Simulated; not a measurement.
# GeFe2Rb3O6, PBE: a self-consistent calculation at fixed positions

Program: an electronic-structure code (development build), plane waves with its own PAW datasets. The cell is a known structure type with other elements put in, then strained and with its atoms displaced. It was generated, and needn't be a real material.

## Input

Lengths are in Å, energies in eV and positions fractional. Keys for the starting density, mixing and convergence are left out.

```yaml
crystal:
  lattice:
    - [3.046713, 5.210443, -0.020919]
    - [3.09339, -5.237415, -0.050581]
    - [2.125069, -0.026306, -6.130081]
  atoms:
    - { symbol: Ge, position: [0.014212, 0.020385, 0.993441], spin: 0.0 }
    - { symbol: Fe, position: [0.669205, 0.337655, 0.002428], spin: 4.0 }
    - { symbol: Fe, position: [0.326257, 0.656482, 0.999164], spin: 4.0 }
    - { symbol: Rb, position: [0.494158, 0.494011, 0.510548], spin: 0.0 }
    - { symbol: Rb, position: [0.821231, 0.176174, 0.49999], spin: 0.0 }
    - { symbol: Rb, position: [0.167124, 0.832434, 0.502841], spin: 0.0 }
    - { symbol: O, position: [0.619069, 0.927929, 0.203388], spin: 0.0 }
    - { symbol: O, position: [0.053634, 0.385912, 0.782839], spin: 0.0 }
    - { symbol: O, position: [0.376056, 0.074388, 0.791861], spin: 0.0 }
    - { symbol: O, position: [0.938693, 0.629733, 0.206906], spin: 0.0 }
    - { symbol: O, position: [0.751336, 0.748628, 0.804219], spin: 0.0 }
    - { symbol: O, position: [0.246791, 0.244737, 0.195738], spin: 0.0 }
kpoints:
  mp_grid: { grid: [4, 4, 3], shift: [0.5, 0.5, 0.5] }
magnetization:
  spin_polarized: true
scf:
  occupations: { method: cold, width: 0.2779 }
hamiltonian:
  pseudopotentials: { kind: paw }
  xc: pbe
basis:
  ecutwfc: 420
```

## Result

- Free energy: -26457.7343 eV per cell, -2204.8112 eV per atom (its zero depends on the PAW datasets)
- Energy extrapolated to zero smearing: -26457.7013 eV per cell
- Valence electrons: 109
- k-points at the start of the run: 24
- Spin: collinear
- Total spin moment of the cell: about 9.0 μB

Electrons near each atom are the smooth valence density's integral over a sphere (radii in Å: Ge 1.40, Fe 1.40, Rb 1.40, O 0.95). The spheres may overlap, only waves up to 11 Å⁻¹ are summed, and the values aren't ionic charges. The spin moments are the program's own, from other spheres that don't overlap.

| Atom | Electrons | Spin moment, μB |
|---|---|---|
| Ge 1 | 12.49 | -0.02 |
| Fe 2 | 14.63 | 3.74 |
| Fe 3 | 14.61 | 3.72 |
| Rb 4 | 7.57 | 0.01 |
| Rb 5 | 7.57 | 0.00 |
| Rb 6 | 7.57 | 0.01 |
| O 7 | 5.47 | 0.19 |
| O 8 | 5.50 | 0.17 |
| O 9 | 5.50 | 0.16 |
| O 10 | 5.47 | 0.21 |
| O 11 | 5.47 | 0.22 |
| O 12 | 5.49 | 0.19 |

Long-wave Fourier components of the smooth valence density, as its integral over the cell times exp(-iG·r), in electrons:

| h k l | d, Å | Re | Im |
|---|---|---|---|
| 0 0 1 | 6.105 | 29.1 | 1.10 |
| 1 -1 0 | 5.224 | 0.15 | -0.59 |
| 0 1 0 | 5.070 | -1.42 | -1.82 |
| 1 0 0 | 5.042 | 0.77 | -1.09 |
| 0 1 1 | 4.644 | -0.40 | -1.39 |
| 1 0 1 | 4.606 | 0.52 | -0.56 |
| 1 -1 -1 | 3.980 | 0.37 | 0.24 |
| 1 -1 1 | 3.958 | 0.71 | 0.92 |
| 0 1 -1 | 3.428 | -3.16 | -0.52 |
| 1 0 -1 | 3.426 | -1.68 | -1.17 |
| 0 0 2 | 3.052 | 22.0 | -0.90 |
| 0 1 2 | 3.050 | -5.02 | -0.41 |
| 1 1 1 | 3.039 | 17.5 | -1.16 |
| 1 0 2 | 3.034 | -4.19 | 0.20 |

This state isn't known to be the ground state.
